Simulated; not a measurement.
# La4S4O4Se, r2SCAN: a self-consistent calculation at fixed positions

Program: an electronic-structure code (development build), plane waves with its own PAW datasets. The cell is a crystal's, with a point defect. It was generated, and needn't be a real material.

## Input

Lengths are in Å, energies in eV and positions fractional. Keys for the starting density, mixing and convergence are left out.

```yaml
crystal:
  lattice:
    - [0.201566, 6.137495, 0.01436]
    - [6.561359, -2.844644, 0.043968]
    - [-0.045966, -0.014348, -6.365078]
  atoms:
    - { symbol: La, position: [0.319124, 0.677961, 0.004587] }
    - { symbol: La, position: [0.158876, 0.314327, 0.499436] }
    - { symbol: La, position: [0.665614, 0.330345, 0.005346] }
    - { symbol: La, position: [0.834503, 0.65143, 0.475983] }
    - { symbol: S, position: [0.400449, 0.021933, 0.625302] }
    - { symbol: S, position: [0.123981, 0.994449, 0.126112] }
    - { symbol: S, position: [0.644423, 0.011719, 0.367569] }
    - { symbol: S, position: [0.881032, 0.999351, 0.857587] }
    - { symbol: O, position: [0.502379, 0.505257, 0.767662] }
    - { symbol: O, position: [0.98758, 0.481566, 0.276075] }
    - { symbol: O, position: [0.508584, 0.497851, 0.255428] }
    - { symbol: O, position: [0.00136, 0.514313, 0.754949] }
    - { symbol: Se, position: [0.092936, 0.216602, 0.962161] }
kpoints:
  mp_grid: { grid: [3, 3, 3], shift: [0.0, 0.0, 0.0] }
magnetization:
  spin_polarized: false
scf:
  occupations: { method: tetrahedron }
  lower_state_search: "off"
hamiltonian:
  pseudopotentials: { kind: paw }
  xc: r2scan
basis:
  ecutwfc: 500
```

## Result

- Free energy: -36449.0608 eV per cell, -2803.7739 eV per atom (its zero depends on the PAW datasets)
- Valence electrons: 108
- k-points at the start of the run: 14
- Spin: not polarised

Electrons near each atom are the smooth valence density's integral over a sphere (radii in Å: La 1.40, S 1.32, O 0.95, Se 1.40). The spheres may overlap, only waves up to 11 Å⁻¹ are summed, and the values aren't ionic charges.

| Atom | Electrons |
|---|---|
| La 1 | 8.11 |
| La 2 | 8.14 |
| La 3 | 8.18 |
| La 4 | 8.25 |
| S 5 | 5.26 |
| S 6 | 5.82 |
| S 7 | 5.27 |
| S 8 | 6.46 |
| O 9 | 5.64 |
| O 10 | 5.75 |
| O 11 | 5.68 |
| O 12 | 5.66 |
| Se 13 | 16.44 |

Long-wave Fourier components of the smooth valence density, as its integral over the cell times exp(-iG·r), in electrons:

| h k l | d, Å | Re | Im |
|---|---|---|---|
| 0 1 0 | 6.651 | -15.8 | -15.9 |
| 0 0 1 | 6.364 | 13.4 | 1.91 |
| 1 0 0 | 5.711 | 12.7 | -6.23 |
| 1 -1 0 | 5.430 | 8.76 | 7.93 |
| 0 1 -1 | 4.632 | 0.32 | -12.3 |
| 0 1 1 | 4.565 | 5.76 | -9.35 |
| 1 0 -1 | 4.272 | 1.70 | -10.2 |
| 1 0 1 | 4.230 | 7.75 | -5.89 |
| 1 -1 1 | 4.136 | 1.63 | 10.4 |
| 1 -1 -1 | 4.126 | 7.32 | 6.02 |
| 1 1 0 | 3.711 | -4.10 | -12.1 |
| 1 -2 0 | 3.484 | -6.24 | 12.5 |
| 0 2 0 | 3.325 | 10.8 | -6.46 |
| 1 1 -1 | 3.226 | 20.0 | -8.42 |

This state isn't known to be the ground state.
